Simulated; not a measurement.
# Sr, PBE: a self-consistent calculation at fixed positions

Program: an electronic-structure code (development build), plane waves with its own PAW datasets. The system is an isolated atom, molecule or cluster in a periodic box.

## Input

Lengths are in Å, energies in eV and positions fractional. Keys for the starting density, mixing and convergence are left out.

```yaml
crystal:
  lattice:
    - [5.412945, 0.0, 0.0]
    - [0.0, 8.027827, 0.0]
    - [0.0, 0.0, 9.232912]
  atoms:
    - { symbol: Sr, position: [0.93525, 0.169787, 0.513853] }
kpoints:
  mp_grid: { grid: [1, 1, 1], shift: [0.0, 0.0, 0.0] }
magnetization:
  spin_polarized: false
scf:
  occupations: { method: fermi_dirac }
  lower_state_search: "off"
hamiltonian:
  pseudopotentials: { kind: paw }
  xc: pbe
basis:
  ecutwfc: 420
```

## Result

- Free energy: -3543.7676 eV per cell, -3543.7676 eV per atom (its zero depends on the PAW datasets)
- Energy extrapolated to zero smearing: -3543.7676 eV per cell
- Valence electrons: 10
- k-points at the start of the run: 1
- Spin: not polarised

Electrons near each atom are the smooth valence density's integral over a sphere (radii in Å: Sr 1.40). The spheres may overlap, only waves up to 11 Å⁻¹ are summed, and the values aren't ionic charges.

| Atom | Electrons |
|---|---|
| Sr 1 | 7.85 |

Long-wave Fourier components of the smooth valence density, as its integral over the cell times exp(-iG·r), in electrons:

| h k l | d, Å | Re | Im |
|---|---|---|---|
| 0 0 1 | 9.233 | -8.81 | 0.77 |
| 0 1 0 | 8.028 | 4.09 | -7.42 |
| 0 1 1 | 6.058 | -3.11 | 7.03 |
| 0 1 -1 | 6.058 | -4.29 | 6.39 |
| 1 0 0 | 5.413 | 6.32 | 2.73 |
| 1 0 1 | 4.670 | -6.11 | -2.02 |
| 1 0 -1 | 4.670 | -5.67 | -3.05 |
| 0 0 2 | 4.617 | 6.63 | -1.16 |
| 1 1 0 | 4.488 | 4.97 | -3.86 |
| 1 -1 0 | 4.488 | 0.61 | 6.26 |
| 1 1 1 | 4.036 | -4.33 | 4.01 |
| 1 1 -1 | 4.036 | -4.96 | 3.20 |
| 1 -1 1 | 4.036 | -1.08 | -5.81 |
| 1 -1 -1 | 4.036 | -0.06 | -5.90 |

This state isn't known to be the ground state.
